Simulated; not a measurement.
# Br6B2, a composed functional: a self-consistent calculation at fixed positions

Program: an electronic-structure code (development build), plane waves with its own PAW datasets. The cell is a crystal's, with a point defect. It was generated, and needn't be a real material.

## Input

Lengths are in Å, energies in eV and positions fractional. Keys for the starting density, mixing and convergence are left out.

```yaml
crystal:
  lattice:
    - [6.474274, -0.01855, 0.040087]
    - [-3.253202, 5.65286, 0.010976]
    - [0.042953, 0.038379, 6.986642]
  atoms:
    - { symbol: Br, position: [0.328223, 0.004193, 0.258542] }
    - { symbol: Br, position: [0.33193, 0.32659, 0.746561] }
    - { symbol: Br, position: [0.984379, 0.344324, 0.225436] }
    - { symbol: B, position: [0.67011, 0.975471, 0.725283] }
    - { symbol: Br, position: [0.630463, 0.640826, 0.253888] }
    - { symbol: Br, position: [0.053582, 0.659524, 0.719896] }
    - { symbol: B, position: [0.353863, 0.666623, 0.212757] }
    - { symbol: Br, position: [0.660254, 0.323496, 0.7673] }
kpoints:
  mp_grid: { grid: [3, 3, 3], shift: [0.5, 0.0, 0.5] }
magnetization:
  spin_polarized: false
scf:
  occupations: { method: fermi_dirac }
  lower_state_search: "off"
hamiltonian:
  pseudopotentials: { kind: paw }
  xc: { exchange: pbe, correlation: pbe }
basis:
  ecutwfc: 420
```

## Result

- Free energy: -17005.0618 eV per cell, -2125.6327 eV per atom (its zero depends on the PAW datasets)
- Energy extrapolated to zero smearing: -17005.0531 eV per cell
- Valence electrons: 48
- k-points at the start of the run: 14
- Spin: not polarised

Electrons near each atom are the smooth valence density's integral over a sphere (radii in Å: Br 1.40, B 1.15). The spheres may overlap, only waves up to 11 Å⁻¹ are summed, and the values aren't ionic charges.

| Atom | Electrons |
|---|---|
| Br 1 | 5.93 |
| Br 2 | 6.21 |
| Br 3 | 5.96 |
| B 4 | 1.94 |
| Br 5 | 6.12 |
| Br 6 | 6.05 |
| B 7 | 2.41 |
| Br 8 | 6.33 |

Long-wave Fourier components of the smooth valence density, as its integral over the cell times exp(-iG·r), in electrons:

| h k l | d, Å | Re | Im |
|---|---|---|---|
| 0 0 1 | 6.986 | 0.01 | -0.07 |
| 0 1 0 | 5.643 | -7.69 | -3.08 |
| 1 -1 0 | 5.630 | -3.76 | -4.31 |
| 1 0 0 | 5.602 | -3.42 | -2.29 |
| 0 1 1 | 4.414 | 4.22 | -4.51 |
| 1 0 1 | 4.405 | -1.81 | 1.04 |
| 1 -1 1 | 4.395 | 6.23 | 0.20 |
| 1 -1 -1 | 4.372 | -6.53 | 1.68 |
| 0 1 -1 | 4.366 | -5.68 | 1.52 |
| 1 0 -1 | 4.336 | 1.34 | -0.24 |
| 0 0 2 | 3.493 | -23.4 | -2.42 |
| 1 -2 0 | 3.261 | -1.59 | -1.80 |
| 1 1 0 | 3.245 | -2.41 | -1.71 |
| 2 -1 0 | 3.237 | -7.74 | 2.02 |

This state isn't known to be the ground state.
